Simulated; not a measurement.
# Pt8U8, a composed functional: a self-consistent calculation at fixed positions

Program: an electronic-structure code (development build), plane waves with its own PAW datasets. The cell matches entry 1538051 of the Crystallography Open Database, at 1.036 times its volume per atom.

## Input

Lengths are in Å, energies in eV and positions fractional. Keys for the starting density, mixing and convergence are left out.

```yaml
crystal:
  lattice:
    - [5.76771045, 0.0, 0.0]
    - [0.0, 10.88781832, 0.0]
    - [-0.98688561, 0.0, 5.71346361]
  atoms:
    - { symbol: Pt, position: [0.869, 0.42, 0.422] }
    - { symbol: Pt, position: [0.131, 0.92, 0.578] }
    - { symbol: U, position: [0.877, 0.688, 0.369], spin: 2.0 }
    - { symbol: U, position: [0.123, 0.188, 0.631], spin: 2.0 }
    - { symbol: Pt, position: [0.65, 0.25, 0.659] }
    - { symbol: Pt, position: [0.35, 0.75, 0.341] }
    - { symbol: Pt, position: [0.388, 0.441, 0.856] }
    - { symbol: Pt, position: [0.612, 0.941, 0.144] }
    - { symbol: Pt, position: [0.07, 0.248, 0.091] }
    - { symbol: Pt, position: [0.93, 0.748, 0.909] }
    - { symbol: U, position: [0.398, 0.722, 0.858], spin: 2.0 }
    - { symbol: U, position: [0.602, 0.222, 0.142], spin: 2.0 }
    - { symbol: U, position: [0.101, 0.0, 0.053], spin: 2.0 }
    - { symbol: U, position: [0.899, 0.5, 0.947], spin: 2.0 }
    - { symbol: U, position: [0.627, 0.979, 0.622], spin: 2.0 }
    - { symbol: U, position: [0.373, 0.479, 0.378], spin: 2.0 }
kpoints:
  mp_grid: { grid: [3, 2, 3], shift: [0.5, 0.5, 0.0] }
magnetization:
  spin_polarized: true
scf:
  occupations: { method: fermi_dirac }
  lower_state_search: "off"
hamiltonian:
  pseudopotentials: { kind: paw }
  xc:
    exchange: { pbe: { weight: 1.0, kappa: 0.563, mu: 0.1335 } }
    correlation: { pbe: 1.0 }
basis:
  ecutwfc: 420
```

## Result

- Free energy: -210276.1440 eV per cell, -13142.2590 eV per atom (its zero depends on the PAW datasets)
- Energy extrapolated to zero smearing: -210275.3452 eV per cell
- Valence electrons: 256
- k-points at the start of the run: 5
- Spin: collinear

Electrons near each atom are the smooth valence density's integral over a sphere (radii in Å: Pt 1.40, U 1.40). The spheres may overlap, only waves up to 11 Å⁻¹ are summed, and the values aren't ionic charges. The spin moments are the program's own, from other spheres that don't overlap.

| Atom | Electrons | Spin moment, μB |
|---|---|---|
| Pt 1 | 17.12 | -0.06 |
| Pt 2 | 17.12 | -0.06 |
| U 3 | 10.93 | 1.92 |
| U 4 | 10.93 | 1.92 |
| Pt 5 | 17.09 | -0.07 |
| Pt 6 | 17.09 | -0.07 |
| Pt 7 | 17.04 | -0.06 |
| Pt 8 | 17.04 | -0.06 |
| Pt 9 | 17.16 | -0.07 |
| Pt 10 | 17.16 | -0.07 |
| U 11 | 10.93 | 1.80 |
| U 12 | 10.93 | 1.80 |
| U 13 | 10.96 | 1.82 |
| U 14 | 10.96 | 1.82 |
| U 15 | 10.91 | 1.92 |
| U 16 | 10.91 | 1.92 |

Long-wave Fourier components of the smooth valence density, as the integral over the cell of the density times exp(-iG·r), in electrons:

| h k l | d, Å | Re | Im |
|---|---|---|---|
| 0 0 1 | 5.713 | 4.79 | 0.00 |
| 1 0 0 | 5.684 | 7.73 | 0.00 |
| 0 2 0 | 5.444 | -15.7 | 29.5 |
| 0 1 1 | 5.059 | 7.23 | 0.15 |
| 0 1 -1 | 5.059 | -7.23 | -0.15 |
| 1 1 0 | 5.038 | 12.0 | -2.18 |
| 1 -1 0 | 5.038 | -12.0 | -2.18 |
| 1 0 -1 | 4.423 | 1.57 | 0.00 |
| 1 1 -1 | 4.098 | -1.97 | -3.71 |
| 1 -1 -1 | 4.098 | 1.97 | -3.71 |
| 0 2 1 | 3.941 | -6.13 | -8.18 |
| 0 2 -1 | 3.941 | -6.13 | -8.18 |
| 1 2 0 | 3.931 | -7.73 | -5.55 |
| 1 -2 0 | 3.931 | -7.73 | 5.55 |

This state isn't known to be the ground state. An open f shell has many self-consistent states, and a run often ends in a higher one.
